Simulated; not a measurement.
# In2Cd2, a composed functional: a self-consistent calculation at fixed positions

Program: an electronic-structure code (development build), plane waves with its own PAW datasets. The cell is a known structure type with other elements put in, at an estimated volume. It was generated, and needn't be a real material.

## Input

Lengths are in Å, energies in eV and positions fractional. Keys for the starting density, mixing and convergence are left out.

```yaml
crystal:
  lattice:
    - [4.212672, 0.0, 0.0]
    - [2.106336, -5.658284, 0.0]
    - [0.0, 0.0, -4.354573]
  atoms:
    - { symbol: In, position: [0.398, 0.204, 0.75] }
    - { symbol: In, position: [0.602, 0.796, 0.25] }
    - { symbol: Cd, position: [0.145, 0.71, 0.75] }
    - { symbol: Cd, position: [0.855, 0.29, 0.25] }
kpoints:
  mp_grid: { grid: [3, 2, 3], shift: [0, 0, 0] }
magnetization:
  spin_polarized: false
scf:
  occupations: { method: fermi_dirac }
hamiltonian:
  pseudopotentials: { kind: paw }
  xc:
    exchange: pbe
    correlation: pbe
    exx: { coeff: 0.211, omega: 0.321 }
basis:
  ecutwfc: 420
```

## Result

The hybrid ran on the mesh above. Its free energy and density were then corrected to a 5×3×4 mesh, by adding the change that a PBE run showed between the two meshes.

- Free energy: -27716.8146 eV per cell, -6929.2037 eV per atom (its zero depends on the PAW datasets)
- Valence electrons: 66
- k-points at the start of the run: 8
- Spin: not polarised

Electrons near each atom are the smooth valence density's integral over a sphere (radii in Å: In 1.40, Cd 1.40). The spheres may overlap, only waves up to 11 Å⁻¹ are summed, and the values aren't ionic charges.

| Atom | Electrons |
|---|---|
| In 1 | 11.42 |
| In 2 | 11.42 |
| Cd 3 | 18.69 |
| Cd 4 | 18.69 |

Long-wave Fourier components of the smooth valence density, as its integral over the cell times exp(-iG·r), in electrons:

| h k l | d, Å | Re | Im |
|---|---|---|---|
| 0 1 0 | 5.658 | -2.58 | 0.00 |
| 1 0 0 | 3.948 | 4.40 | 0.00 |
| 1 1 0 | 3.948 | 4.39 | 0.00 |
| 0 1 1 | 3.451 | -12.2 | 0.00 |
| 0 1 -1 | 3.451 | 12.2 | 0.00 |
| 1 0 1 | 2.925 | 29.6 | 0.00 |
| 1 0 -1 | 2.925 | -29.6 | 0.00 |
| 1 1 1 | 2.925 | -29.7 | 0.00 |
| 1 1 -1 | 2.925 | 29.7 | 0.00 |
| 0 2 0 | 2.829 | -34.5 | 0.00 |
| 1 2 0 | 2.810 | -18.7 | 0.00 |
| 1 -1 0 | 2.810 | -18.7 | 0.00 |
| 0 2 1 | 2.372 | 17.2 | 0.00 |
| 0 2 -1 | 2.372 | -17.2 | 0.00 |

This state isn't known to be the ground state.
